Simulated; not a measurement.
# Sc2Au2Si2, PBE: a self-consistent calculation at fixed positions

Program: an electronic-structure code (development build), plane waves with its own PAW datasets. The cell is strained, with displaced atoms. It was generated, and needn't be a real material.

## Input

Lengths are in Å, energies in eV and positions fractional. Keys for the starting density, mixing and convergence are left out.

```yaml
crystal:
  lattice:
    - [4.220231, 0.066156, 0.014154]
    - [-2.052823, 3.640815, -0.082044]
    - [0.022861, -0.139814, 6.812683]
  atoms:
    - { symbol: Sc, position: [0.046796, 0.042825, 0.493528] }
    - { symbol: Au, position: [0.752213, 0.273862, 0.227689] }
    - { symbol: Au, position: [0.556571, 0.207931, 0.796577] }
    - { symbol: Sc, position: [0.029941, 0.044032, 0.01016] }
    - { symbol: Si, position: [0.339171, 0.712136, 0.32139] }
    - { symbol: Si, position: [0.325328, 0.623968, 0.674361] }
kpoints:
  mp_grid: { grid: [5, 5, 3], shift: [0.5, 0.0, 0.5] }
magnetization:
  spin_polarized: false
scf:
  occupations: { method: gaussian, width: 0.1038 }
  lower_state_search: "off"
hamiltonian:
  pseudopotentials: { kind: paw }
  xc: pbe
basis:
  ecutwfc: 420
```

## Result

- Free energy: -31843.2682 eV per cell, -5307.2114 eV per atom (its zero depends on the PAW datasets)
- Energy extrapolated to zero smearing: -31843.2642 eV per cell
- Valence electrons: 68
- k-points at the start of the run: 38
- Spin: not polarised

Electrons near each atom are the smooth valence density's integral over a sphere (radii in Å: Sc 1.40, Au 1.40, Si 1.40). The spheres may overlap, only waves up to 11 Å⁻¹ are summed, and the values aren't ionic charges.

| Atom | Electrons |
|---|---|
| Sc 1 | 9.90 |
| Au 2 | 18.33 |
| Au 3 | 18.19 |
| Sc 4 | 9.84 |
| Si 5 | 3.93 |
| Si 6 | 3.78 |

Long-wave Fourier components of the smooth valence density, as the integral over the cell of the density times exp(-iG·r), in electrons:

| h k l | d, Å | Re | Im |
|---|---|---|---|
| 0 0 1 | 6.808 | 4.49 | -1.59 |
| 1 0 0 | 3.708 | 0.03 | 11.8 |
| 0 1 0 | 3.670 | 14.1 | -27.8 |
| 1 -1 0 | 3.609 | -8.28 | -9.48 |
| 0 0 2 | 3.404 | -11.0 | 3.21 |
| 0 1 -1 | 3.288 | 1.79 | -10.1 |
| 1 0 -1 | 3.276 | -10.9 | 17.0 |
| 1 0 1 | 3.238 | 5.43 | -7.16 |
| 1 -1 1 | 3.224 | 4.51 | 1.64 |
| 0 1 1 | 3.177 | 0.72 | -2.45 |
| 1 -1 -1 | 3.154 | -11.0 | -8.23 |
| 0 1 -2 | 2.549 | 7.60 | 11.9 |
| 1 0 -2 | 2.525 | 17.3 | -8.77 |
| 1 -1 2 | 2.510 | 29.1 | 6.71 |

This state isn't known to be the ground state.
